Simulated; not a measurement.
# PbAu, a composed functional: a self-consistent calculation at fixed positions

Program: an electronic-structure code (development build), plane waves with its own PAW datasets. The cell is a known structure type with other elements put in, at an estimated volume, with no exact symmetry. It was generated, and needn't be a real material.

## Input

Lengths are in Å, energies in eV and positions fractional. Keys for the starting density, mixing and convergence are left out.

```yaml
crystal:
  lattice:
    - [3.59096894, 0.0585426, -0.006873]
    - [0.0585426, 3.88639843, 0.000572]
    - [-0.006873, 0.000572, 3.80548495]
  atoms:
    - { symbol: Pb, position: [0.027146, 0.047115, 0.020544] }
    - { symbol: Au, position: [0.488062, 0.592395, 0.490627] }
kpoints:
  mp_grid: { grid: [5, 5, 5], shift: [0.0, 0.0, 0.0] }
magnetization:
  spin_polarized: false
scf:
  occupations: { method: tetrahedron }
  lower_state_search: "off"
hamiltonian:
  pseudopotentials: { kind: paw }
  xc: { exchange: r2scan, correlation: pbe }
basis:
  ecutwfc: 500
```

## Result

- Free energy: -25080.5500 eV per cell, -12540.2750 eV per atom (its zero depends on the PAW datasets)
- Valence electrons: 33
- k-points at the start of the run: 63
- Spin: not polarised

Electrons near each atom are the smooth valence density's integral over a sphere (radii in Å: Pb 1.40, Au 1.40). The spheres may overlap, only waves up to 11 Å⁻¹ are summed, and the values aren't ionic charges.

| Atom | Electrons |
|---|---|
| Pb 1 | 11.88 |
| Au 2 | 17.72 |

Long-wave Fourier components of the smooth valence density, as its integral over the cell times exp(-iG·r), in electrons:

| h k l | d, Å | Re | Im |
|---|---|---|---|
| 0 1 0 | 3.885 | -2.91 | 5.05 |
| 0 0 1 | 3.805 | -4.85 | -2.01 |
| 1 0 0 | 3.590 | -4.81 | -2.51 |
| 0 1 1 | 2.719 | 15.4 | -8.10 |
| 0 1 -1 | 2.718 | 15.2 | -7.53 |
| 1 1 0 | 2.679 | 15.1 | -8.05 |
| 1 0 -1 | 2.616 | 16.6 | -0.09 |
| 1 0 1 | 2.606 | 16.2 | -0.47 |
| 1 -1 0 | 2.596 | 14.3 | 7.03 |
| 1 1 -1 | 2.193 | -2.16 | 2.70 |
| 1 1 1 | 2.188 | -3.20 | 0.71 |
| 1 -1 -1 | 2.148 | -1.85 | -3.23 |
| 1 -1 1 | 2.142 | -1.12 | -5.18 |
| 0 2 0 | 1.942 | 6.07 | -8.47 |

This state isn't known to be the ground state.
